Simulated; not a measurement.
# C4O8H4, PBE: a self-consistent calculation at fixed positions

Program: an electronic-structure code (development build), plane waves with its own PAW datasets. The cell matches entry 5900033 of the Crystallography Open Database, at 0.986 times its volume per atom.

## Input

Lengths are in Å, energies in eV and positions fractional. Keys for the starting density, mixing and convergence are left out.

```yaml
crystal:
  lattice:
    - [5.274175, 0.0, 0.0]
    - [0.0, 6.060325, 0.0]
    - [-2.360561, 0.0, 4.949007]
  atoms:
    - { symbol: C, position: [0.15, 0.99, 0.0] }
    - { symbol: C, position: [0.85, 0.49, 0.5] }
    - { symbol: C, position: [0.85, 0.01, 0.0] }
    - { symbol: C, position: [0.15, 0.51, 0.5] }
    - { symbol: O, position: [0.17, 0.1, 0.83] }
    - { symbol: O, position: [0.83, 0.6, 0.67] }
    - { symbol: O, position: [0.83, 0.9, 0.17] }
    - { symbol: O, position: [0.17, 0.4, 0.33] }
    - { symbol: O, position: [0.32, 0.88, 0.2] }
    - { symbol: O, position: [0.68, 0.38, 0.3] }
    - { symbol: O, position: [0.68, 0.12, 0.8] }
    - { symbol: O, position: [0.32, 0.62, 0.7] }
    - { symbol: H, position: [0.43, 0.12, 0.81] }
    - { symbol: H, position: [0.57, 0.62, 0.69] }
    - { symbol: H, position: [0.57, 0.88, 0.19] }
    - { symbol: H, position: [0.43, 0.38, 0.31] }
kpoints:
  mp_grid: { grid: [4, 3, 4], shift: [0.0, 0.0, 0.0] }
magnetization:
  spin_polarized: false
scf:
  occupations: { method: fermi_dirac }
  lower_state_search: "off"
hamiltonian:
  pseudopotentials: { kind: paw }
  xc: pbe
basis:
  ecutwfc: 420
```

## Result

- Free energy: -5600.2189 eV per cell, -350.0137 eV per atom (its zero depends on the PAW datasets)
- Energy extrapolated to zero smearing: -5600.2189 eV per cell
- Valence electrons: 68
- k-points at the start of the run: 20
- Spin: not polarised

Electrons near each atom are the smooth valence density's integral over a sphere (radii in Å: C 1.06, O 0.95, H 0.66). The spheres may overlap, only waves up to 11 Å⁻¹ are summed, and the values aren't ionic charges.

| Atom | Electrons |
|---|---|
| C 1 | 5.85 |
| C 2 | 5.85 |
| C 3 | 5.85 |
| C 4 | 5.85 |
| O 5 | 6.06 |
| O 6 | 6.06 |
| O 7 | 6.06 |
| O 8 | 6.06 |
| O 9 | 5.93 |
| O 10 | 5.93 |
| O 11 | 5.93 |
| O 12 | 5.93 |
| H 13 | 0.56 |
| H 14 | 0.56 |
| H 15 | 0.56 |
| H 16 | 0.56 |

Long-wave Fourier components of the smooth valence density, as its integral over the cell times exp(-iG·r), in electrons:

| h k l | d, Å | Re | Im |
|---|---|---|---|
| 1 0 0 | 4.760 | 5.80 | 0.00 |
| 0 1 1 | 3.833 | 23.2 | 0.00 |
| 0 1 -1 | 3.833 | 23.2 | 0.00 |
| 1 1 0 | 3.744 | 2.05 | 0.00 |
| 1 -1 0 | 3.744 | -2.05 | 0.00 |
| 1 1 -1 | 3.636 | 6.64 | 0.00 |
| 1 -1 -1 | 3.636 | 6.64 | 0.00 |
| 0 2 0 | 3.030 | 15.3 | 0.00 |
| 1 0 -2 | 2.728 | 3.01 | 0.00 |
| 1 1 1 | 2.593 | 5.72 | 0.00 |
| 1 -1 1 | 2.593 | 5.72 | 0.00 |
| 0 2 1 | 2.584 | 30.1 | 0.00 |
| 0 2 -1 | 2.584 | -30.1 | 0.00 |
| 1 2 0 | 2.556 | 5.94 | 0.00 |

This state isn't known to be the ground state.
